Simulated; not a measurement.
# Fe6Bi2Te6, r2SCAN: a self-consistent calculation at fixed positions

Program: an electronic-structure code (development build), plane waves with its own PAW datasets. The cell is a known structure type with other elements put in, then strained and with its atoms displaced. It was generated, and needn't be a real material.

## Input

Lengths are in Å, energies in eV and positions fractional. Keys for the starting density, mixing and convergence are left out.

```yaml
crystal:
  lattice:
    - [9.164166, -0.041291, -0.033173]
    - [-4.617842, 8.3068, 0.234162]
    - [-0.014983, 0.113472, 4.062651]
  atoms:
    - { symbol: Fe, position: [0.174861, 0.166474, 0.285622] }
    - { symbol: Fe, position: [0.016791, 0.17481, 0.739352] }
    - { symbol: Fe, position: [0.847324, 0.01079, 0.257612] }
    - { symbol: Fe, position: [0.836257, 0.861045, 0.742125] }
    - { symbol: Fe, position: [0.978115, 0.818735, 0.248555] }
    - { symbol: Fe, position: [0.145059, 0.981763, 0.740881] }
    - { symbol: Bi, position: [0.664559, 0.32334, 0.234501] }
    - { symbol: Bi, position: [0.341263, 0.661455, 0.76451] }
    - { symbol: Te, position: [0.057326, 0.361692, 0.242351] }
    - { symbol: Te, position: [0.679745, 0.028762, 0.740684] }
    - { symbol: Te, position: [0.64549, 0.699791, 0.257646] }
    - { symbol: Te, position: [0.963913, 0.659327, 0.751381] }
    - { symbol: Te, position: [0.312155, 0.956523, 0.257432] }
    - { symbol: Te, position: [0.349843, 0.310963, 0.71696] }
kpoints:
  mp_grid: { grid: [3, 2, 5], shift: [0.5, 0.0, 0.0] }
magnetization:
  spin_polarized: false
scf:
  occupations: { method: gaussian, width: 0.043 }
  lower_state_search: "off"
hamiltonian:
  pseudopotentials: { kind: paw }
  xc: r2scan
basis:
  ecutwfc: 500
```

## Result

- Free energy: -93699.9345 eV per cell, -6692.8525 eV per atom (its zero depends on the PAW datasets)
- Energy extrapolated to zero smearing: -93699.9227 eV per cell
- Valence electrons: 222
- k-points at the start of the run: 16
- Spin: not polarised

Electrons near each atom are the smooth valence density's integral over a sphere (radii in Å: Fe 1.40, Bi 1.40, Te 1.40). The spheres may overlap, only waves up to 11 Å⁻¹ are summed, and the values aren't ionic charges.

| Atom | Electrons |
|---|---|
| Fe 1 | 16.06 |
| Fe 2 | 15.98 |
| Fe 3 | 15.97 |
| Fe 4 | 16.06 |
| Fe 5 | 16.02 |
| Fe 6 | 15.93 |
| Bi 7 | 12.64 |
| Bi 8 | 12.68 |
| Te 9 | 14.16 |
| Te 10 | 14.17 |
| Te 11 | 14.16 |
| Te 12 | 14.20 |
| Te 13 | 14.12 |
| Te 14 | 14.19 |

Long-wave Fourier components of the smooth valence density, as its integral over the cell times exp(-iG·r), in electrons:

| h k l | d, Å | Re | Im |
|---|---|---|---|
| 0 1 0 | 8.277 | 49.0 | 1.65 |
| 1 -1 0 | 8.046 | 49.9 | 4.07 |
| 1 0 0 | 7.988 | 47.3 | -1.76 |
| 1 -2 0 | 4.745 | 3.45 | 0.29 |
| 1 1 0 | 4.709 | -0.63 | 5.91 |
| 2 -1 0 | 4.582 | 6.63 | -2.95 |
| 0 2 0 | 4.138 | -13.8 | 5.17 |
| 0 0 1 | 4.058 | -7.36 | 0.05 |
| 2 -2 0 | 4.023 | -13.2 | 6.32 |
| 2 0 0 | 3.994 | -8.00 | -1.78 |
| 0 1 1 | 3.724 | -13.7 | 6.29 |
| 1 -1 -1 | 3.672 | 1.69 | -1.74 |
| 1 0 1 | 3.648 | 7.17 | 4.78 |
| 1 0 -1 | 3.589 | -9.87 | 1.93 |

This state isn't known to be the ground state.
